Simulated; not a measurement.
# O7P2H4Cs2, PBE: a self-consistent calculation at fixed positions

Program: an electronic-structure code (development build), plane waves with its own PAW datasets. The cell is a crystal's, with a point defect. It was generated, and needn't be a real material.

## Input

Lengths are in Å, energies in eV and positions fractional. Keys for the starting density, mixing and convergence are left out.

```yaml
crystal:
  lattice:
    - [0.039307, 5.547918, 3.509966]
    - [-0.011968, -5.545702, 3.506701]
    - [5.214346, 0.024837, -3.487948]
  atoms:
    - { symbol: O, position: [0.27522, 0.049084, 0.056008] }
    - { symbol: O, position: [0.991308, 0.22008, 0.943791] }
    - { symbol: O, position: [0.971875, 0.245293, 0.442747] }
    - { symbol: P, position: [0.999623, 0.99921, 0.996013] }
    - { symbol: P, position: [0.754433, 0.251021, 0.50093] }
    - { symbol: H, position: [0.277088, 0.915235, 0.914412] }
    - { symbol: H, position: [0.00273, 0.364305, 0.085557] }
    - { symbol: H, position: [0.115235, 0.251355, 0.585887] }
    - { symbol: H, position: [0.664593, 0.528511, 0.415302] }
    - { symbol: Cs, position: [0.515914, 0.515574, 0.99852] }
    - { symbol: Cs, position: [0.26651, 0.766272, 0.49902] }
    - { symbol: O, position: [0.975416, 0.035912, 0.232962] }
    - { symbol: O, position: [0.801438, 0.744055, 0.7723] }
    - { symbol: O, position: [0.49623, 0.051001, 0.269497] }
    - { symbol: O, position: [0.780414, 0.224019, 0.728129] }
kpoints:
  mp_grid: { grid: [4, 4, 4], shift: [0.5, 0.0, 0.0] }
magnetization:
  spin_polarized: false
scf:
  occupations: { method: fermi_dirac }
  lower_state_search: "off"
hamiltonian:
  pseudopotentials: { kind: paw }
  xc: pbe
basis:
  ecutwfc: 420
```

## Result

- Free energy: -16877.4360 eV per cell, -1125.1624 eV per atom (its zero depends on the PAW datasets)
- Energy extrapolated to zero smearing: -16877.4348 eV per cell
- Valence electrons: 74
- k-points at the start of the run: 32
- Spin: not polarised

Electrons near each atom are the smooth valence density's integral over a sphere (radii in Å: O 0.95, P 1.39, H 0.66, Cs 1.40). The spheres may overlap, only waves up to 11 Å⁻¹ are summed, and the values aren't ionic charges.

| Atom | Electrons |
|---|---|
| O 1 | 6.01 |
| O 2 | 6.03 |
| O 3 | 6.00 |
| P 4 | 9.99 |
| P 5 | 8.87 |
| H 6 | 0.87 |
| H 7 | 0.88 |
| H 8 | 0.82 |
| H 9 | 0.55 |
| Cs 10 | 6.74 |
| Cs 11 | 6.72 |
| O 12 | 6.02 |
| O 13 | 5.94 |
| O 14 | 5.99 |
| O 15 | 6.02 |

Long-wave Fourier components of the smooth valence density, as its integral over the cell times exp(-iG·r), in electrons:

| h k l | d, Å | Re | Im |
|---|---|---|---|
| 1 -1 0 | 5.547 | 0.88 | 5.38 |
| 0 0 1 | 5.228 | 4.85 | -1.92 |
| 1 0 0 | 5.185 | 10.1 | 5.07 |
| 0 1 0 | 5.160 | 14.8 | -12.9 |
| 0 1 -1 | 5.154 | 6.92 | 8.89 |
| 1 0 -1 | 5.133 | 9.65 | -6.75 |
| 1 -1 1 | 3.823 | 15.4 | -4.25 |
| 1 -1 -1 | 3.786 | 18.3 | -4.82 |
| 1 1 -1 | 3.508 | -0.36 | -4.51 |
| 2 -1 0 | 3.134 | 2.22 | 15.8 |
| 1 -2 1 | 3.126 | 8.11 | -9.37 |
| 1 -2 0 | 3.117 | -14.0 | -10.6 |
| 2 -1 -1 | 3.112 | -9.57 | 5.74 |
| 1 0 1 | 3.020 | -9.01 | -0.95 |

This state isn't known to be the ground state.
